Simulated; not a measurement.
# Ti2O2Te2, PBE: a self-consistent calculation at fixed positions

Program: an electronic-structure code (development build), plane waves with its own PAW datasets. The cell is a known structure type with other elements put in, then strained and with its atoms displaced. It was generated, and needn't be a real material.

## Input

Lengths are in Å, energies in eV and positions fractional. Keys for the starting density, mixing and convergence are left out.

```yaml
crystal:
  lattice:
    - [0.03888, 4.944337, -0.062836]
    - [3.461548, 0.026465, 0.064816]
    - [1.63417, 2.561978, -5.651515]
  atoms:
    - { symbol: Ti, position: [0.118514, 0.61579, 0.763867] }
    - { symbol: Ti, position: [0.88652, 0.380448, 0.240407] }
    - { symbol: O, position: [0.251446, 0.999849, 0.003602] }
    - { symbol: O, position: [0.747741, 0.986761, 0.997861] }
    - { symbol: Te, position: [0.290138, 0.278298, 0.418534] }
    - { symbol: Te, position: [0.698085, 0.715887, 0.581119] }
kpoints:
  mp_grid: { grid: [4, 5, 3], shift: [0.0, 0.5, 0.5] }
magnetization:
  spin_polarized: false
scf:
  occupations: { method: fermi_dirac }
  lower_state_search: "off"
hamiltonian:
  pseudopotentials: { kind: paw }
  xc: pbe
basis:
  ecutwfc: 420
```

## Result

- Free energy: -20092.8752 eV per cell, -3348.8125 eV per atom (its zero depends on the PAW datasets)
- Energy extrapolated to zero smearing: -20092.8372 eV per cell
- Valence electrons: 68
- k-points at the start of the run: 31
- Spin: not polarised

Electrons near each atom are the smooth valence density's integral over a sphere (radii in Å: Ti 1.40, O 0.95, Te 1.40). The spheres may overlap, only waves up to 11 Å⁻¹ are summed, and the values aren't ionic charges.

| Atom | Electrons |
|---|---|
| Ti 1 | 10.99 |
| Ti 2 | 11.01 |
| O 3 | 5.39 |
| O 4 | 5.39 |
| Te 5 | 14.40 |
| Te 6 | 14.42 |

Long-wave Fourier components of the smooth valence density, as its integral over the cell times exp(-iG·r), in electrons:

| h k l | d, Å | Re | Im |
|---|---|---|---|
| 0 0 1 | 5.648 | -10.8 | -0.10 |
| 1 0 1 | 4.573 | 7.63 | -0.60 |
| 1 0 0 | 4.484 | 6.65 | -0.47 |
| 0 1 0 | 3.345 | -6.13 | 0.19 |
| 0 1 1 | 3.272 | -8.11 | 0.25 |
| 1 0 2 | 3.034 | 2.65 | 0.91 |
| 1 0 -1 | 2.957 | 4.37 | 0.51 |
| 1 1 1 | 2.856 | 3.36 | 1.25 |
| 0 0 2 | 2.824 | 4.24 | 0.31 |
| 1 -1 0 | 2.813 | 4.11 | 0.71 |
| 0 1 -1 | 2.599 | 26.7 | 0.76 |
| 1 -1 1 | 2.567 | -15.5 | -0.28 |
| 1 1 0 | 2.567 | -15.9 | -0.81 |
| 1 1 2 | 2.531 | -14.9 | -0.80 |

This state isn't known to be the ground state.
